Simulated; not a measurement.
# EuIn2As2, PBE: a self-consistent calculation at fixed positions

Program: an electronic-structure code (development build), plane waves with its own PAW datasets. The cell is strained, with displaced atoms. It was generated, and needn't be a real material.

## Input

Lengths are in Å, energies in eV and positions fractional. Keys for the starting density, mixing and convergence are left out.

```yaml
crystal:
  lattice:
    - [2.086278, 3.615699, 0.025622]
    - [-2.184879, 3.672626, -0.045024]
    - [0.180424, -2.452839, 8.569577]
  atoms:
    - { symbol: Eu, position: [0.474774, 0.477374, 0.492507] }
    - { symbol: In, position: [0.756891, 0.675824, 0.148773] }
    - { symbol: In, position: [0.285211, 0.277291, 0.864532] }
    - { symbol: As, position: [0.080193, 0.034238, 0.263327] }
    - { symbol: As, position: [0.937023, 0.826955, 0.714028] }
kpoints:
  mp_grid: { grid: [5, 5, 2], shift: [0.5, 0.5, 0.5] }
magnetization:
  spin_polarized: false
scf:
  occupations: { method: fermi_dirac }
  lower_state_search: "off"
hamiltonian:
  pseudopotentials: { kind: paw }
  xc: pbe
basis:
  ecutwfc: 420
```

## Result

- Free energy: -29669.9259 eV per cell, -5933.9852 eV per atom (its zero depends on the PAW datasets)
- Energy extrapolated to zero smearing: -29669.4702 eV per cell
- Valence electrons: 73
- k-points at the start of the run: 25
- Spin: not polarised

Electrons near each atom are the smooth valence density's integral over a sphere (radii in Å: Eu 1.40, In 1.40, As 1.40). The spheres may overlap, only waves up to 11 Å⁻¹ are summed, and the values aren't ionic charges.

| Atom | Electrons |
|---|---|
| Eu 1 | 14.72 |
| In 2 | 11.52 |
| In 3 | 11.40 |
| As 4 | 14.21 |
| As 5 | 14.11 |

Long-wave Fourier components of the smooth valence density, as the integral over the cell of the density times exp(-iG·r), in electrons:

| h k l | d, Å | Re | Im |
|---|---|---|---|
| 0 0 1 | 8.559 | -4.85 | -1.63 |
| 0 0 2 | 4.280 | -14.5 | -1.78 |
| 0 1 0 | 3.671 | -0.20 | 5.26 |
| 1 0 0 | 3.618 | 7.80 | -2.67 |
| 0 1 -1 | 3.610 | 5.10 | 1.79 |
| 1 1 -1 | 3.609 | 2.03 | 2.56 |
| 1 1 0 | 3.500 | 4.07 | 6.70 |
| 1 0 -1 | 3.479 | 3.04 | 1.69 |
| 1 0 1 | 3.203 | 9.23 | -0.10 |
| 0 1 1 | 3.179 | 5.18 | -4.61 |
| 1 1 -2 | 3.175 | 4.69 | -0.52 |
| 0 1 -2 | 3.063 | -41.2 | -9.13 |
| 1 1 1 | 2.965 | -39.3 | -11.3 |
| 1 0 -2 | 2.934 | -42.7 | 3.92 |

This state isn't known to be the ground state. Spin polarisation was switched off, and a magnetic state may lie much lower.
